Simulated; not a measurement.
# GeCu2Se4Cd, PBE +U: a self-consistent calculation at fixed positions

Program: an electronic-structure code (development build), plane waves with its own PAW datasets. The cell matches entry 1531472 of the Crystallography Open Database, at 0.993 times its volume per atom.

## Input

Lengths are in Å, energies in eV and positions fractional. Keys for the starting density, mixing and convergence are left out.

```yaml
crystal:
  lattice:
    - [0.0, 5.73392, 0.0]
    - [5.73392, 0.0, 0.0]
    - [2.86696, 2.86696, -5.51292]
  atoms:
    - { symbol: Ge, position: [0.5, 0.5, 0.0] }
    - { symbol: Cu, position: [0.25, 0.75, 0.5] }
    - { symbol: Cu, position: [0.75, 0.25, 0.5] }
    - { symbol: Se, position: [0.4042, 0.4042, 0.7326] }
    - { symbol: Se, position: [0.5958, 0.1368, 0.2674] }
    - { symbol: Se, position: [0.8632, 0.8632, 0.7326] }
    - { symbol: Se, position: [0.1368, 0.5958, 0.2674] }
    - { symbol: Cd, position: [0.0, 0.0, 0.0] }
kpoints:
  mp_grid: { grid: [4, 4, 3], shift: [0.5, 0.5, 0.0] }
magnetization:
  spin_polarized: true
scf:
  occupations: { method: fermi_dirac, width: 0.0129 }
hamiltonian:
  pseudopotentials: { kind: paw }
  xc: pbe
  hubbard:
    projectors: all-electron-ortho-atomic
    sites:
      - { species: Cu, l: d, u_eff: 4.81 }
      - { species: Se, l: p, u_eff: 0.0 }
    v: [{ species: [Cu, Se], l: [d, p], v: 1.6, r_cut: 2.885 }]
total_charge: 1
basis:
  ecutwfc: 420
```

## Result

- Free energy: -47686.4336 eV per cell, -5960.8042 eV per atom (its zero depends on the PAW datasets)
- Energy extrapolated to zero smearing: -47686.4319 eV per cell
- Valence electrons: 135
- k-points at the start of the run: 16
- Spin: collinear
- Total spin moment of the cell: about 0.5 μB

Electrons near each atom are the smooth valence density's integral over a sphere (radii in Å: Ge 1.40, Cu 1.40, Se 1.40, Cd 1.40). The spheres may overlap, only waves up to 11 Å⁻¹ are summed, and the values aren't ionic charges. The spin moments are the program's own, from other spheres that don't overlap.

| Atom | Electrons | Spin moment, μB |
|---|---|---|
| Ge 1 | 13.01 | 0.00 |
| Cu 2 | 18.54 | 0.07 |
| Cu 3 | 18.54 | 0.07 |
| Se 4 | 15.03 | 0.05 |
| Se 5 | 15.03 | 0.05 |
| Se 6 | 15.03 | 0.05 |
| Se 7 | 15.03 | 0.05 |
| Cd 8 | 18.68 | 0.01 |

Long-wave Fourier components of the smooth valence density, as its integral over the cell times exp(-iG·r), in electrons:

| h k l | d, Å | Re | Im |
|---|---|---|---|
| 0 0 1 | 5.513 | -11.3 | 0.00 |
| 0 1 0 | 5.087 | 0.47 | 0.00 |
| 0 1 1 | 5.087 | 0.47 | 0.00 |
| 1 0 0 | 5.087 | 0.47 | 0.00 |
| 1 0 1 | 5.087 | 0.47 | 0.00 |
| 1 1 1 | 4.054 | -4.96 | 0.00 |
| 1 -1 0 | 4.054 | -4.96 | 0.00 |
| 1 1 0 | 3.266 | 54.3 | 44.7 |
| 1 -1 1 | 3.266 | 54.3 | 44.7 |
| 1 -1 -1 | 3.266 | 54.3 | -44.7 |
| 1 1 2 | 3.266 | 54.3 | -44.7 |
| 0 1 -1 | 3.094 | 8.67 | 0.00 |
| 1 0 -1 | 3.094 | 8.67 | 0.00 |
| 0 1 2 | 3.094 | 8.67 | 0.00 |

This state isn't known to be the ground state.
